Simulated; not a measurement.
# Bi3Se4Te, PBEsol with spin-orbit coupling: a self-consistent calculation at fixed positions

Program: an electronic-structure code (development build), plane waves with its own PAW datasets. The cell is a crystal's, with a point defect. It was generated, and needn't be a real material.

## Input

Lengths are in Å, energies in eV and positions fractional. Keys for the starting density, mixing and convergence are left out.

```yaml
crystal:
  lattice:
    - [4.532072, 0.038477, -0.028048]
    - [-2.232714, 3.848535, 0.017418]
    - [-2.344435, 1.282526, 13.98612]
  atoms:
    - { symbol: Bi, position: [0.916282, 0.954876, 0.99886] }
    - { symbol: Bi, position: [0.440805, 0.572259, 0.294527] }
    - { symbol: Bi, position: [0.594624, 0.437902, 0.720123] }
    - { symbol: Se, position: [0.158395, 0.892495, 0.403525] }
    - { symbol: Se, position: [0.882462, 0.150995, 0.567261] }
    - { symbol: Se, position: [0.259466, 0.705263, 0.84377] }
    - { symbol: Se, position: [0.704721, 0.260842, 0.150599] }
    - { symbol: Te, position: [0.586645, 0.618503, 0.471916] }
kpoints:
  mp_grid: { grid: [5, 5, 2], shift: [0.5, 0.0, 0.5] }
magnetization:
  noncollinear: true
  spin_orbit: true
scf:
  occupations: { method: gaussian, width: 0.06 }
hamiltonian:
  pseudopotentials: { kind: paw_fr }
  xc: pbesol
basis:
  ecutwfc: 420
```

## Result

- Free energy: -65447.9388 eV per cell, -8180.9923 eV per atom (its zero depends on the PAW datasets)
- Energy extrapolated to zero smearing: -65447.9336 eV per cell
- Valence electrons: 125
- k-points at the start of the run: 25
- Spin: spinor wavefunctions, with every site's spin moment under 0.01 μB

Electrons near each atom are the smooth valence density's integral over a sphere (radii in Å: Bi 1.40, Se 1.40, Te 1.40). The spheres may overlap, only waves up to 11 Å⁻¹ are summed, and the values aren't ionic charges.

| Atom | Electrons |
|---|---|
| Bi 1 | 12.63 |
| Bi 2 | 12.91 |
| Bi 3 | 12.66 |
| Se 4 | 15.09 |
| Se 5 | 14.91 |
| Se 6 | 14.76 |
| Se 7 | 14.72 |
| Te 8 | 14.32 |

Long-wave Fourier components of the smooth valence density, as its integral over the cell times exp(-iG·r), in electrons:

| h k l | d, Å | Re | Im |
|---|---|---|---|
| 0 0 1 | 13.970 | -16.8 | -4.50 |
| 0 0 2 | 6.985 | 7.78 | 9.53 |
| 0 0 3 | 4.657 | -12.2 | -9.49 |
| 1 0 0 | 3.918 | -6.76 | 10.2 |
| 1 0 -1 | 3.878 | 2.81 | -4.48 |
| 1 -1 -1 | 3.869 | -11.5 | 1.48 |
| 0 1 0 | 3.850 | -4.05 | 8.06 |
| 1 -1 0 | 3.808 | 6.36 | 3.42 |
| 0 1 1 | 3.804 | 2.23 | -6.54 |
| 1 0 1 | 3.675 | 8.04 | 4.70 |
| 1 -1 -2 | 3.653 | 10.2 | 3.77 |
| 0 1 -1 | 3.626 | 6.58 | 0.64 |
| 1 0 -2 | 3.579 | -15.8 | 13.4 |
| 0 1 2 | 3.514 | -16.3 | 1.95 |

This state isn't known to be the ground state.
